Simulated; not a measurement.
# In, PBE: a self-consistent calculation at fixed positions

Program: an electronic-structure code (development build), plane waves with its own PAW datasets. The system is an isolated atom, molecule or cluster in a periodic box.

## Input

Lengths are in Å, energies in eV and positions fractional. Keys for the starting density, mixing and convergence are left out.

```yaml
crystal:
  lattice:
    - [9.892367, 0.0, 0.0]
    - [0.0, 9.646451, 0.0]
    - [0.0, 0.0, 9.447032]
  atoms:
    - { symbol: In, position: [0.129478, 0.646182, 0.518761] }
kpoints:
  mp_grid: { grid: [1, 1, 1], shift: [0.0, 0.0, 0.0] }
magnetization:
  spin_polarized: false
scf:
  occupations: { method: fermi_dirac }
  lower_state_search: "off"
hamiltonian:
  pseudopotentials: { kind: paw }
  xc: pbe
basis:
  ecutwfc: 420
```

## Result

- Free energy: -5595.5516 eV per cell, -5595.5516 eV per atom (its zero depends on the PAW datasets)
- Energy extrapolated to zero smearing: -5595.4165 eV per cell
- Valence electrons: 13
- k-points at the start of the run: 1
- Spin: not polarised

Electrons near each atom are the smooth valence density's integral over a sphere (radii in Å: In 1.40). The spheres may overlap, only waves up to 11 Å⁻¹ are summed, and the values aren't ionic charges.

| Atom | Electrons |
|---|---|
| In 1 | 11.24 |

Long-wave Fourier components of the smooth valence density, as its integral over the cell times exp(-iG·r), in electrons:

| h k l | d, Å | Re | Im |
|---|---|---|---|
| 1 0 0 | 9.892 | 8.35 | -8.83 |
| 0 1 0 | 9.646 | -7.36 | 9.63 |
| 0 0 1 | 9.447 | -12.0 | 1.42 |
| 1 1 0 | 6.906 | 1.83 | 11.3 |
| 1 -1 0 | 6.906 | -11.3 | -1.19 |
| 1 0 1 | 6.832 | -6.79 | 9.13 |
| 1 0 -1 | 6.832 | -8.73 | 7.29 |
| 0 1 1 | 6.750 | 5.78 | -9.76 |
| 0 1 -1 | 6.750 | 7.90 | -8.14 |
| 1 1 1 | 5.575 | -2.95 | -10.3 |
| 1 1 -1 | 5.575 | -0.46 | -10.7 |
| 1 -1 1 | 5.575 | 10.7 | -0.14 |
| 1 -1 -1 | 5.575 | 10.4 | 2.37 |
| 2 0 0 | 4.946 | -0.58 | -10.2 |

This state isn't known to be the ground state.
